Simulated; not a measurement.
# NiO2H2, a composed functional: a self-consistent calculation at fixed positions

Program: an electronic-structure code (development build), plane waves with its own PAW datasets. The cell matches entry 1548811 of the Crystallography Open Database, at 1.008 times its volume per atom.

## Input

Lengths are in Å, energies in eV and positions fractional. Keys for the starting density, mixing and convergence are left out.

```yaml
crystal:
  lattice:
    - [3.13529326, 0.0, 0.0]
    - [-1.56764663, 2.71524538, 0.0]
    - [0.0, 0.0, 4.61851118]
  atoms:
    - { symbol: Ni, position: [0.0, 0.0, 0.0], spin: 2.0 }
    - { symbol: O, position: [0.3333, 0.6667, 0.2153] }
    - { symbol: O, position: [0.6667, 0.3333, 0.7847] }
    - { symbol: H, position: [0.3333, 0.6667, 0.4537] }
    - { symbol: H, position: [0.6667, 0.3333, 0.5463] }
kpoints:
  mp_grid: { grid: [4, 4, 2], shift: [0, 0, 0] }
magnetization:
  spin_polarized: true
scf:
  occupations: { method: fermi_dirac }
hamiltonian:
  pseudopotentials: { kind: paw }
  xc:
    exchange: pbe
    correlation: pbe
    exx: { coeff: 0.247, omega: 0.207 }
basis:
  ecutwfc: 420
```

## Result

The hybrid ran on the mesh above. Its free energy and density were then corrected to a 7×7×4 mesh, by adding the change that a PBE run showed between the two meshes.

- Free energy: -7004.2543 eV per cell, -1400.8509 eV per atom (its zero depends on the PAW datasets)
- Valence electrons: 32
- k-points at the start of the run: 14
- Spin: collinear
- Total spin moment of the cell: about 2.0 μB

Electrons near each atom are the smooth valence density's integral over a sphere (radii in Å: Ni 1.38, O 0.95, H 0.66). The spheres may overlap, only waves up to 11 Å⁻¹ are summed, and the values aren't ionic charges. The spin moments are the program's own, from other spheres that don't overlap.

| Atom | Electrons | Spin moment, μB |
|---|---|---|
| Ni 1 | 17.66 | 1.73 |
| O 2 | 5.79 | 0.07 |
| O 3 | 5.79 | 0.07 |
| H 4 | 0.77 | 0.00 |
| H 5 | 0.77 | 0.00 |

Long-wave Fourier components of the smooth valence density, as its integral over the cell times exp(-iG·r), in electrons:

| h k l | d, Å | Re | Im |
|---|---|---|---|
| 0 0 1 | 4.619 | 16.6 | 0.00 |
| 0 1 0 | 2.715 | 8.20 | 0.00 |
| 1 0 0 | 2.715 | 8.20 | 0.00 |
| 1 -1 0 | 2.715 | 8.19 | 0.00 |
| 0 1 1 | 2.341 | 17.7 | 0.00 |
| 0 1 -1 | 2.341 | 4.95 | 0.00 |
| 1 0 1 | 2.341 | 4.95 | 0.00 |
| 1 0 -1 | 2.341 | 17.7 | 0.00 |
| 1 -1 1 | 2.341 | 17.7 | 0.00 |
| 1 -1 -1 | 2.341 | 4.95 | 0.00 |
| 0 0 2 | 2.309 | 5.58 | 0.00 |
| 0 1 2 | 1.759 | 12.9 | 0.00 |
| 0 1 -2 | 1.759 | 9.92 | 0.00 |
| 1 0 2 | 1.759 | 9.92 | 0.00 |

This state isn't known to be the ground state.
